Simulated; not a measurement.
# Fe2C2O6, r2SCAN +U: a self-consistent calculation at fixed positions

Program: an electronic-structure code (development build), plane waves with its own PAW datasets. The cell matches entry 9016154 of the Crystallography Open Database, at 1.034 times its volume per atom.

## Input

Lengths are in Å, energies in eV and positions fractional. Keys for the starting density, mixing and convergence are left out.

```yaml
crystal:
  lattice:
    - [2.19814806, 1.26910514, 4.22499085]
    - [-2.19814806, 1.26910514, 4.22499085]
    - [0.0, -2.53820016, 4.22499085]
  atoms:
    - { symbol: Fe, position: [0.0, 0.0, 0.0] }
    - { symbol: Fe, position: [0.5, 0.5, 0.5] }
    - { symbol: C, position: [0.25, 0.25, 0.25] }
    - { symbol: C, position: [0.75, 0.75, 0.75] }
    - { symbol: O, position: [0.5387, 0.9613, 0.25] }
    - { symbol: O, position: [0.25, 0.5387, 0.9613] }
    - { symbol: O, position: [0.9613, 0.25, 0.5387] }
    - { symbol: O, position: [0.4613, 0.0387, 0.75] }
    - { symbol: O, position: [0.75, 0.4613, 0.0387] }
    - { symbol: O, position: [0.0387, 0.75, 0.4613] }
kpoints:
  mp_grid: { grid: [5, 5, 5], shift: [0.0, 0.0, 0.0] }
magnetization:
  spin_polarized: true
scf:
  occupations: { method: tetrahedron }
hamiltonian:
  pseudopotentials: { kind: paw }
  xc: r2scan
  hubbard:
    projectors: all-electron-ortho-atomic
    sites: [{ species: Fe, l: d, u_eff: 3.32 }]
basis:
  ecutwfc: 500
```

## Result

- Free energy: -12879.5937 eV per cell, -1287.9594 eV per atom (its zero depends on the PAW datasets)
- Valence electrons: 76
- k-points at the start of the run: 63 (the crystal's symmetry wasn't imposed)
- Spin: collinear
- Total spin moment of the cell: about 0.0 μB

Electrons near each atom are the smooth valence density's integral over a sphere (radii in Å: Fe 1.40, C 1.06, O 0.95). The spheres may overlap, only waves up to 11 Å⁻¹ are summed, and the values aren't ionic charges. The spin moments are the program's own, from other spheres that don't overlap.

| Atom | Electrons | Spin moment, μB |
|---|---|---|
| Fe 1 | 17.22 | 0.00 |
| Fe 2 | 17.22 | 0.00 |
| C 3 | 6.19 | 0.00 |
| C 4 | 6.19 | 0.00 |
| O 5 | 6.16 | -0.01 |
| O 6 | 6.16 | 0.02 |
| O 7 | 6.16 | -0.01 |
| O 8 | 6.16 | -0.01 |
| O 9 | 6.16 | 0.02 |
| O 10 | 6.16 | -0.01 |

Long-wave Fourier components of the smooth valence density, as its integral over the cell times exp(-iG·r), in electrons:

| h k l | d, Å | Re | Im |
|---|---|---|---|
| 1 1 0 | 3.264 | 14.6 | 0.00 |
| 0 1 1 | 3.264 | 14.7 | 0.00 |
| 1 0 1 | 3.264 | 14.6 | 0.00 |
| 1 2 1 | 2.436 | 27.0 | 0.00 |
| 2 1 1 | 2.436 | 27.0 | 0.00 |
| 1 1 2 | 2.436 | 27.0 | 0.00 |
| 0 1 -1 | 2.198 | 11.6 | 0.00 |
| 1 0 -1 | 2.198 | 11.6 | 0.00 |
| 1 -1 0 | 2.198 | 11.6 | 0.00 |
| 2 2 2 | 2.112 | -4.35 | 0.00 |
| 1 2 0 | 1.950 | -14.3 | 0.00 |
| 2 1 0 | 1.950 | 14.3 | 0.00 |
| 0 2 1 | 1.950 | 14.3 | 0.00 |
| 2 0 1 | 1.950 | -14.3 | 0.00 |

This state isn't known to be the ground state.
